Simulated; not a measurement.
# Sb6Se9, a composed functional: a self-consistent calculation at fixed positions

Program: an electronic-structure code (development build), plane waves with its own PAW datasets. The cell is a slab in vacuum. It was generated, and needn't be a real material.

## Input

Lengths are in Å, energies in eV and positions fractional. Keys for the starting density, mixing and convergence are left out.

```yaml
crystal:
  lattice:
    - [3.95021, 0.0, 0.0]
    - [-1.695092, -9.881502, 0.0]
    - [0.0, 0.0, 26.44292061]
  atoms:
    - { symbol: Sb, position: [0.822138, 0.14934, 0.43105844] }
    - { symbol: Sb, position: [0.328315, 0.08186, 0.57480444] }
    - { symbol: Sb, position: [0.345653, 0.210569, 0.3214471] }
    - { symbol: Sb, position: [0.67944, 0.822202, 0.33374483] }
    - { symbol: Sb, position: [0.121749, 0.743176, 0.47286727] }
    - { symbol: Sb, position: [0.517945, 0.707847, 0.5962033] }
    - { symbol: Se, position: [0.978725, 0.361078, 0.35303883] }
    - { symbol: Se, position: [0.469624, 0.335391, 0.49764433] }
    - { symbol: Se, position: [0.781295, 0.270724, 0.61429279] }
    - { symbol: Se, position: [0.521604, 0.60251, 0.42448738] }
    - { symbol: Se, position: [0.937396, 0.523876, 0.54406993] }
    - { symbol: Se, position: [0.37372, 0.509057, 0.67855291] }
    - { symbol: Se, position: [0.298183, 0.003333, 0.38523585] }
    - { symbol: Se, position: [0.623664, 0.910606, 0.51923915] }
    - { symbol: Se, position: [0.207917, 0.85318, 0.63416786] }
kpoints:
  mp_grid: { grid: [5, 2, 1], shift: [0.5, 0.0, 0.0] }
magnetization:
  spin_polarized: false
scf:
  occupations: { method: gaussian, width: 0.0206 }
  lower_state_search: "off"
hamiltonian:
  pseudopotentials: { kind: paw }
  xc: { exchange: rpw86, correlation: pbe }
efield:
  axis: 3
  dipole_correction: true
  amplitude: -0.112
basis:
  ecutwfc: 420
```

## Result

- Free energy: -88728.4640 eV per cell, -5915.2309 eV per atom (its zero depends on the PAW datasets)
- Energy extrapolated to zero smearing: -88728.4623 eV per cell
- Valence electrons: 234
- k-points at the start of the run: 6
- Spin: not polarised

Electrons near each atom are the smooth valence density's integral over a sphere (radii in Å: Sb 1.40, Se 1.40). The spheres may overlap, only waves up to 11 Å⁻¹ are summed, and the values aren't ionic charges.

| Atom | Electrons |
|---|---|
| Sb 1 | 12.95 |
| Sb 2 | 12.98 |
| Sb 3 | 13.10 |
| Sb 4 | 12.85 |
| Sb 5 | 13.01 |
| Sb 6 | 13.11 |
| Se 7 | 14.99 |
| Se 8 | 14.70 |
| Se 9 | 14.76 |
| Se 10 | 14.86 |
| Se 11 | 14.79 |
| Se 12 | 14.57 |
| Se 13 | 15.03 |
| Se 14 | 15.07 |
| Se 15 | 15.15 |

Long-wave Fourier components of the smooth valence density, as its integral over the cell times exp(-iG·r), in electrons:

| h k l | d, Å | Re | Im |
|---|---|---|---|
| 0 0 1 | 26.443 | -180 | -7.48 |
| 0 0 2 | 13.222 | 61.8 | 3.03 |
| 0 1 0 | 9.882 | 0.92 | 0.71 |
| 0 1 1 | 9.256 | -17.6 | -19.6 |
| 0 1 -1 | 9.256 | 12.7 | 11.7 |
| 0 0 3 | 8.814 | 29.0 | 10.7 |
| 0 1 2 | 7.915 | 18.5 | 22.2 |
| 0 1 -2 | 7.915 | -12.6 | -2.83 |
| 0 0 4 | 6.611 | -43.9 | -19.3 |
| 0 1 3 | 6.578 | 1.58 | -5.65 |
| 0 1 -3 | 6.578 | 4.99 | -15.9 |
| 0 1 4 | 5.495 | -26.6 | -10.3 |
| 0 1 -4 | 5.495 | -1.85 | 21.7 |
| 0 0 5 | 5.289 | 8.03 | 13.1 |

This state isn't known to be the ground state.
